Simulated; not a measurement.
# Fe2F4, r2SCAN: a self-consistent calculation at fixed positions

Program: an electronic-structure code (development build), plane waves with its own PAW datasets. The cell is a known structure type with other elements put in, at an estimated volume. It was generated, and needn't be a real material.

## Input

Lengths are in Å, energies in eV and positions fractional. Keys for the starting density, mixing and convergence are left out.

```yaml
crystal:
  lattice:
    - [4.93525958, 0.0, 0.0]
    - [0.0, 4.93525958, 0.0]
    - [0.0, 0.0, 3.24420116]
  atoms:
    - { symbol: Fe, position: [0.0, 0.0, 0.0], spin: -3.0 }
    - { symbol: Fe, position: [0.5, 0.5, 0.5], spin: 3.0 }
    - { symbol: F, position: [0.304, 0.304, 0.0] }
    - { symbol: F, position: [0.696, 0.696, 0.0] }
    - { symbol: F, position: [0.804, 0.196, 0.5] }
    - { symbol: F, position: [0.196, 0.804, 0.5] }
kpoints:
  mp_grid: { grid: [4, 4, 6], shift: [0.5, 0.5, 0.5] }
magnetization:
  spin_polarized: true
scf:
  occupations: { method: fermi_dirac, width: 0.0111 }
  lower_state_search: "off"
hamiltonian:
  pseudopotentials: { kind: paw }
  xc: r2scan
basis:
  ecutwfc: 500
```

## Result

- Free energy: -12213.1476 eV per cell, -2035.5246 eV per atom (its zero depends on the PAW datasets)
- Valence electrons: 60
- Spin: collinear
- Total spin moment of the cell: about 0.0 μB

Electrons near each atom are the smooth valence density's integral over a sphere (radii in Å: Fe 1.40, F 0.96). The spheres may overlap, only waves up to 11 Å⁻¹ are summed, and the values aren't ionic charges. The spin moments are the program's own, from other spheres that don't overlap.

| Atom | Electrons | Spin moment, μB |
|---|---|---|
| Fe 1 | 15.10 | -3.50 |
| Fe 2 | 15.10 | 3.50 |
| F 3 | 6.74 | 0.02 |
| F 4 | 6.74 | 0.02 |
| F 5 | 6.74 | -0.02 |
| F 6 | 6.74 | -0.02 |

Long-wave Fourier components of the smooth valence density, as its integral over the cell times exp(-iG·r), in electrons:

| h k l | d, Å | Re | Im |
|---|---|---|---|
| 1 1 0 | 3.490 | 26.8 | 0.00 |
| 1 -1 0 | 3.490 | 26.8 | 0.00 |
| 0 1 1 | 2.711 | 14.4 | 0.00 |
| 0 1 -1 | 2.711 | 14.4 | 0.00 |
| 1 0 1 | 2.711 | 14.4 | 0.00 |
| 1 0 -1 | 2.711 | 14.4 | 0.00 |
| 0 2 0 | 2.468 | 5.07 | 0.00 |
| 2 0 0 | 2.468 | 5.07 | 0.00 |
| 1 1 1 | 2.376 | -16.7 | 0.00 |
| 1 1 -1 | 2.376 | -16.7 | 0.00 |
| 1 -1 1 | 2.376 | 16.7 | 0.00 |
| 1 -1 -1 | 2.376 | 16.7 | 0.00 |
| 1 2 0 | 2.207 | 10.7 | 0.00 |
| 1 -2 0 | 2.207 | -10.7 | 0.00 |

This state isn't known to be the ground state.
